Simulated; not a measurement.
# TiS, a composed functional: a self-consistent calculation at fixed positions

Program: an electronic-structure code (development build), plane waves with its own PAW datasets. The cell is a known structure type with other elements put in, at an estimated volume. It was generated, and needn't be a real material.

## Input

Lengths are in Å, energies in eV and positions fractional. Keys for the starting density, mixing and convergence are left out.

```yaml
crystal:
  lattice:
    - [0.0, 2.419126, 2.419126]
    - [2.419126, 0.0, 2.419126]
    - [2.419126, 2.419126, 0.0]
  atoms:
    - { symbol: Ti, position: [0.0, 0.0, 0.0] }
    - { symbol: S, position: [0.5, 0.5, 0.5] }
kpoints:
  mp_grid: { grid: [6, 6, 6], shift: [0.0, 0.0, 0.0] }
magnetization:
  spin_polarized: false
scf:
  occupations: { method: fermi_dirac }
  lower_state_search: "off"
hamiltonian:
  pseudopotentials: { kind: paw }
  xc: { exchange: { b88: 0.34, rpw86: 0.66 }, correlation: pbe }
basis:
  ecutwfc: 420
```

## Result

- Free energy: -3430.2005 eV per cell, -1715.1002 eV per atom (its zero depends on the PAW datasets)
- Energy extrapolated to zero smearing: -3430.1609 eV per cell
- Valence electrons: 18
- k-points at the start of the run: 16
- Spin: not polarised

Electrons near each atom are the smooth valence density's integral over a sphere (radii in Å: Ti 1.40, S 1.32). The spheres may overlap, only waves up to 11 Å⁻¹ are summed, and the values aren't ionic charges.

| Atom | Electrons |
|---|---|
| Ti 1 | 11.30 |
| S 2 | 5.81 |

Long-wave Fourier components of the smooth valence density, as the integral over the cell of the density times exp(-iG·r), in electrons:

| h k l | d, Å | Re | Im |
|---|---|---|---|
| 0 0 1 | 2.793 | 4.58 | 0.00 |
| 0 1 0 | 2.793 | 4.58 | 0.00 |
| 1 0 0 | 2.793 | 4.58 | 0.00 |
| 1 1 1 | 2.793 | 4.58 | 0.00 |
| 0 1 1 | 2.419 | 7.71 | 0.00 |
| 1 0 1 | 2.419 | 7.71 | 0.00 |
| 1 1 0 | 2.419 | 7.71 | 0.00 |
| 0 1 -1 | 1.711 | 4.15 | 0.00 |
| 1 0 -1 | 1.711 | 4.15 | 0.00 |
| 1 1 2 | 1.711 | 4.15 | 0.00 |
| 1 2 1 | 1.711 | 4.15 | 0.00 |
| 1 -1 0 | 1.711 | 4.15 | 0.00 |
| 2 1 1 | 1.711 | 4.15 | 0.00 |
| 0 1 2 | 1.459 | 2.93 | 0.00 |

This state isn't known to be the ground state.
